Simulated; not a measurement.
# Bi2K2F12, a composed functional: a self-consistent calculation at fixed positions

Program: an electronic-structure code (development build), plane waves with its own PAW datasets. The cell is a known structure type with other elements put in, at an estimated volume, with no exact symmetry. It was generated, and needn't be a real material.

## Input

Lengths are in Å, energies in eV and positions fractional. Keys for the starting density, mixing and convergence are left out.

```yaml
crystal:
  lattice:
    - [5.28870374, 0.09494538, -0.00475823]
    - [0.09494538, 5.39834916, 0.01800525]
    - [-0.00912932, 0.03454945, 10.31058665]
  atoms:
    - { symbol: Bi, position: [0.018085, 0.008295, 0.263505] }
    - { symbol: Bi, position: [0.989541, 0.970871, 0.756434] }
    - { symbol: K, position: [0.504752, 0.568395, 0.984968] }
    - { symbol: K, position: [0.472896, 0.503944, 0.491152] }
    - { symbol: F, position: [0.248579, 0.686566, 0.248355] }
    - { symbol: F, position: [0.731062, 0.719112, 0.763547] }
    - { symbol: F, position: [0.743344, 0.317891, 0.257532] }
    - { symbol: F, position: [0.319582, 0.269599, 0.736868] }
    - { symbol: F, position: [0.320679, 0.154346, 0.083285] }
    - { symbol: F, position: [0.123034, 0.703513, 0.91031] }
    - { symbol: F, position: [0.755879, 0.847779, 0.098116] }
    - { symbol: F, position: [0.863067, 0.266101, 0.911823] }
    - { symbol: F, position: [0.727347, 0.120368, 0.607791] }
    - { symbol: F, position: [0.900031, 0.729342, 0.362762] }
    - { symbol: F, position: [0.265642, 0.88808, 0.602447] }
    - { symbol: F, position: [0.094595, 0.307099, 0.377819] }
kpoints:
  mp_grid: { grid: [4, 4, 2], shift: [0.5, 0.5, 0.0] }
magnetization:
  spin_polarized: false
scf:
  occupations: { method: fermi_dirac }
  lower_state_search: "off"
hamiltonian:
  pseudopotentials: { kind: paw }
  xc: { exchange: r2scan, correlation: pbe }
basis:
  ecutwfc: 500
```

## Result

- Free energy: -37616.5709 eV per cell, -2351.0357 eV per atom (its zero depends on the PAW datasets)
- Energy extrapolated to zero smearing: -37616.5384 eV per cell
- Valence electrons: 132
- k-points at the start of the run: 16
- Spin: not polarised

Electrons near each atom are the smooth valence density's integral over a sphere (radii in Å: Bi 1.40, K 1.40, F 0.96). The spheres may overlap, only waves up to 11 Å⁻¹ are summed, and the values aren't ionic charges.

| Atom | Electrons |
|---|---|
| Bi 1 | 12.69 |
| Bi 2 | 12.51 |
| K 3 | 7.91 |
| K 4 | 7.81 |
| F 5 | 6.67 |
| F 6 | 6.73 |
| F 7 | 6.64 |
| F 8 | 6.58 |
| F 9 | 6.55 |
| F 10 | 6.65 |
| F 11 | 6.62 |
| F 12 | 6.59 |
| F 13 | 6.65 |
| F 14 | 6.75 |
| F 15 | 6.66 |
| F 16 | 6.70 |

Long-wave Fourier components of the smooth valence density, as its integral over the cell times exp(-iG·r), in electrons:

| h k l | d, Å | Re | Im |
|---|---|---|---|
| 0 0 1 | 10.310 | 2.27 | -1.37 |
| 0 1 0 | 5.396 | 13.2 | 4.33 |
| 1 0 0 | 5.286 | 20.2 | 0.18 |
| 0 0 2 | 5.155 | -20.5 | 5.46 |
| 0 1 1 | 4.794 | -2.30 | 9.59 |
| 0 1 -1 | 4.767 | -0.02 | -1.65 |
| 1 0 -1 | 4.708 | 0.47 | 9.13 |
| 1 0 1 | 4.700 | -2.72 | -3.15 |
| 1 1 0 | 3.845 | 24.2 | 5.05 |
| 0 1 2 | 3.740 | -20.6 | -20.3 |
| 0 1 -2 | 3.715 | -16.6 | 19.2 |
| 1 -1 0 | 3.711 | 23.6 | -2.13 |
| 1 0 -2 | 3.694 | -23.1 | -23.9 |
| 1 0 2 | 3.687 | -26.6 | 19.0 |

This state isn't known to be the ground state.
